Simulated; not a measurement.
# Li3In2, a composed functional: a self-consistent calculation at fixed positions

Program: an electronic-structure code (development build), plane waves with its own PAW datasets. The cell is disordered. It was generated, and needn't be a real material.

## Input

Lengths are in Å, energies in eV and positions fractional. Keys for the starting density, mixing and convergence are left out.

```yaml
crystal:
  lattice:
    - [4.208235, -0.237495, -0.227493]
    - [0.211293, 4.5625, 0.137029]
    - [0.793847, 0.523988, 5.111813]
  atoms:
    - { symbol: Li, position: [0.825643, 0.130923, 0.733647] }
    - { symbol: Li, position: [0.688747, 0.595441, 0.937596] }
    - { symbol: Li, position: [0.648454, 0.133382, 0.282315] }
    - { symbol: In, position: [0.313933, 0.519001, 0.557563] }
    - { symbol: In, position: [0.17341, 0.872214, 0.102145] }
kpoints:
  mp_grid: { grid: [4, 4, 4], shift: [0.5, 0.5, 0.0] }
magnetization:
  spin_polarized: false
scf:
  occupations: { method: fermi_dirac }
  lower_state_search: "off"
hamiltonian:
  pseudopotentials: { kind: paw }
  xc: { exchange: r2scan, correlation: pbe }
basis:
  ecutwfc: 500
```

## Result

- Free energy: -11838.0104 eV per cell, -2367.6021 eV per atom (its zero depends on the PAW datasets)
- Energy extrapolated to zero smearing: -11837.9820 eV per cell
- Valence electrons: 35
- k-points at the start of the run: 32
- Spin: not polarised

Electrons near each atom are the smooth valence density's integral over a sphere (radii in Å: Li 1.40, In 1.40). The spheres may overlap, only waves up to 11 Å⁻¹ are summed, and the values aren't ionic charges.

| Atom | Electrons |
|---|---|
| Li 1 | 2.73 |
| Li 2 | 2.78 |
| Li 3 | 2.74 |
| In 4 | 11.44 |
| In 5 | 11.51 |

Long-wave Fourier components of the smooth valence density, as its integral over the cell times exp(-iG·r), in electrons:

| h k l | d, Å | Re | Im |
|---|---|---|---|
| 0 0 1 | 5.127 | 0.11 | -1.59 |
| 0 1 0 | 4.525 | -1.77 | 6.30 |
| 1 0 0 | 4.201 | -0.43 | -11.6 |
| 0 1 1 | 3.654 | 14.2 | -1.75 |
| 1 0 1 | 3.414 | 3.06 | 0.76 |
| 0 1 -1 | 3.180 | 7.38 | 11.8 |
| 1 -1 0 | 3.118 | -1.16 | 1.02 |
| 1 0 -1 | 3.107 | 7.72 | 3.91 |
| 1 1 0 | 3.041 | 12.8 | 4.96 |
| 1 1 1 | 2.825 | 0.03 | -10.9 |
| 1 -1 -1 | 2.693 | 5.41 | -15.7 |
| 1 -1 1 | 2.635 | -8.64 | -8.35 |
| 0 0 2 | 2.563 | 4.64 | -8.89 |
| 1 1 -1 | 2.447 | 2.51 | -6.77 |

This state isn't known to be the ground state.
